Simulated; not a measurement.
# Bi2O4ISm, PBE: a self-consistent calculation at fixed positions

Program: an electronic-structure code (development build), plane waves with its own PAW datasets. The cell matches entry 1526539 of the Crystallography Open Database, at 1.021 times its volume per atom.

## Input

Lengths are in Å, energies in eV and positions fractional. Keys for the starting density, mixing and convergence are left out.

```yaml
crystal:
  lattice:
    - [3.965419, 0.0, 0.0]
    - [0.0, 3.965419, 0.0]
    - [0.0, 0.0, 9.662077]
  atoms:
    - { symbol: Bi, position: [0.5, 0.5, 0.7386] }
    - { symbol: Bi, position: [0.5, 0.5, 0.2614] }
    - { symbol: O, position: [0.5, 0.0, 0.855] }
    - { symbol: O, position: [0.0, 0.5, 0.855] }
    - { symbol: O, position: [0.5, 0.0, 0.145] }
    - { symbol: O, position: [0.0, 0.5, 0.145] }
    - { symbol: I, position: [0.0, 0.0, 0.5] }
    - { symbol: Sm, position: [0.0, 0.0, 0.0] }
kpoints:
  mp_grid: { grid: [5, 5, 2], shift: [0.0, 0.0, 0.0] }
magnetization:
  spin_polarized: false
scf:
  occupations: { method: fermi_dirac }
  lower_state_search: "off"
hamiltonian:
  pseudopotentials: { kind: paw }
  xc: pbe
basis:
  ecutwfc: 420
```

## Result

- Free energy: -42820.4400 eV per cell, -5352.5550 eV per atom (its zero depends on the PAW datasets)
- Energy extrapolated to zero smearing: -42820.0861 eV per cell
- Valence electrons: 87
- k-points at the start of the run: 12
- Spin: not polarised

Electrons near each atom are the smooth valence density's integral over a sphere (radii in Å: Bi 1.40, O 0.95, I 1.40, Sm 1.40). The spheres may overlap, only waves up to 11 Å⁻¹ are summed, and the values aren't ionic charges.

| Atom | Electrons |
|---|---|
| Bi 1 | 12.67 |
| Bi 2 | 12.67 |
| O 3 | 5.65 |
| O 4 | 5.65 |
| O 5 | 5.65 |
| O 6 | 5.65 |
| I 7 | 15.12 |
| Sm 8 | 13.69 |

Long-wave Fourier components of the smooth valence density, as its integral over the cell times exp(-iG·r), in electrons:

| h k l | d, Å | Re | Im |
|---|---|---|---|
| 0 0 1 | 9.662 | 11.2 | 0.00 |
| 0 0 2 | 4.831 | -1.79 | 0.00 |
| 0 1 0 | 3.965 | 3.45 | 0.00 |
| 1 0 0 | 3.965 | 3.45 | 0.00 |
| 0 1 1 | 3.668 | -0.06 | 0.00 |
| 0 1 -1 | 3.668 | -0.06 | 0.00 |
| 1 0 1 | 3.668 | -0.06 | 0.00 |
| 1 0 -1 | 3.668 | -0.06 | 0.00 |
| 0 0 3 | 3.221 | -15.2 | 0.00 |
| 0 1 2 | 3.065 | 35.0 | 0.00 |
| 0 1 -2 | 3.065 | 35.0 | 0.00 |
| 1 0 2 | 3.065 | 35.0 | 0.00 |
| 1 0 -2 | 3.065 | 35.0 | 0.00 |
| 1 1 0 | 2.804 | 14.9 | 0.00 |

This state isn't known to be the ground state.
